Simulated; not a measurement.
# Ba4P4Cd2, a composed functional: a self-consistent calculation at fixed positions

Program: an electronic-structure code (development build), plane waves with its own PAW datasets. The cell is a known structure type with other elements put in, then strained and with its atoms displaced. It was generated, and needn't be a real material.

## Input

Lengths are in Å, energies in eV and positions fractional. Keys for the starting density, mixing and convergence are left out.

```yaml
crystal:
  lattice:
    - [0.036205, 0.035597, 6.988272]
    - [7.096201, -3.573388, 3.512504]
    - [6.996276, 3.44817, -3.438983]
  atoms:
    - { symbol: Ba, position: [0.285806, 0.076703, 0.660114] }
    - { symbol: Ba, position: [0.697204, 0.943558, 0.346034] }
    - { symbol: Ba, position: [0.213738, 0.654808, 0.07293] }
    - { symbol: Ba, position: [0.766325, 0.345497, 0.909927] }
    - { symbol: P, position: [0.307814, 0.80418, 0.420124] }
    - { symbol: P, position: [0.706192, 0.200702, 0.579941] }
    - { symbol: P, position: [0.180762, 0.416361, 0.811483] }
    - { symbol: P, position: [0.790802, 0.588543, 0.180397] }
    - { symbol: Cd, position: [0.255587, 0.500601, 0.514044] }
    - { symbol: Cd, position: [0.742319, 0.506161, 0.483612] }
kpoints:
  mp_grid: { grid: [2, 2, 2], shift: [0, 0, 0] }
magnetization:
  spin_polarized: false
scf:
  occupations: { method: fermi_dirac }
hamiltonian:
  pseudopotentials: { kind: paw }
  xc:
    exchange: pbe
    correlation: pbe
    exx: [{ coeff: 0.336, omega: 0.717 }, { coeff: 0.036 }]
basis:
  ecutwfc: 420
```

## Result

The hybrid ran on the mesh above. Its free energy and density were then corrected to a 4×3×3 mesh, by adding the change that a PBE run showed between the two meshes.

- Free energy: -43373.0575 eV per cell, -4337.3057 eV per atom (its zero depends on the PAW datasets)
- Valence electrons: 100
- k-points at the start of the run: 8
- Spin: not polarised

Electrons near each atom are the smooth valence density's integral over a sphere (radii in Å: Ba 1.40, P 1.39, Cd 1.40). The spheres may overlap, only waves up to 11 Å⁻¹ are summed, and the values aren't ionic charges.

| Atom | Electrons |
|---|---|
| Ba 1 | 7.32 |
| Ba 2 | 7.31 |
| Ba 3 | 7.32 |
| Ba 4 | 7.34 |
| P 5 | 4.30 |
| P 6 | 4.33 |
| P 7 | 4.31 |
| P 8 | 4.29 |
| Cd 9 | 18.78 |
| Cd 10 | 18.85 |

Long-wave Fourier components of the smooth valence density, as its integral over the cell times exp(-iG·r), in electrons:

| h k l | d, Å | Re | Im |
|---|---|---|---|
| 0 1 1 | 7.045 | 35.5 | -0.37 |
| 0 1 0 | 6.355 | -35.5 | -0.02 |
| 1 1 0 | 6.287 | 2.28 | -0.17 |
| 0 0 1 | 6.264 | -35.1 | 0.68 |
| 1 0 -1 | 6.234 | -2.21 | -1.25 |
| 1 0 0 | 4.991 | -2.65 | 0.25 |
| 1 1 -1 | 4.939 | 1.41 | 0.20 |
| 1 2 0 | 4.083 | -8.82 | 0.04 |
| 1 -1 -1 | 4.083 | -7.42 | -1.07 |
| 1 1 1 | 4.063 | 5.28 | 0.70 |
| 1 0 -2 | 4.007 | 13.2 | 0.51 |
| 0 2 1 | 3.943 | -34.1 | 0.16 |
| 1 2 1 | 3.917 | 4.73 | -1.32 |
| 1 -1 -2 | 3.879 | -3.67 | 1.90 |

This state isn't known to be the ground state.
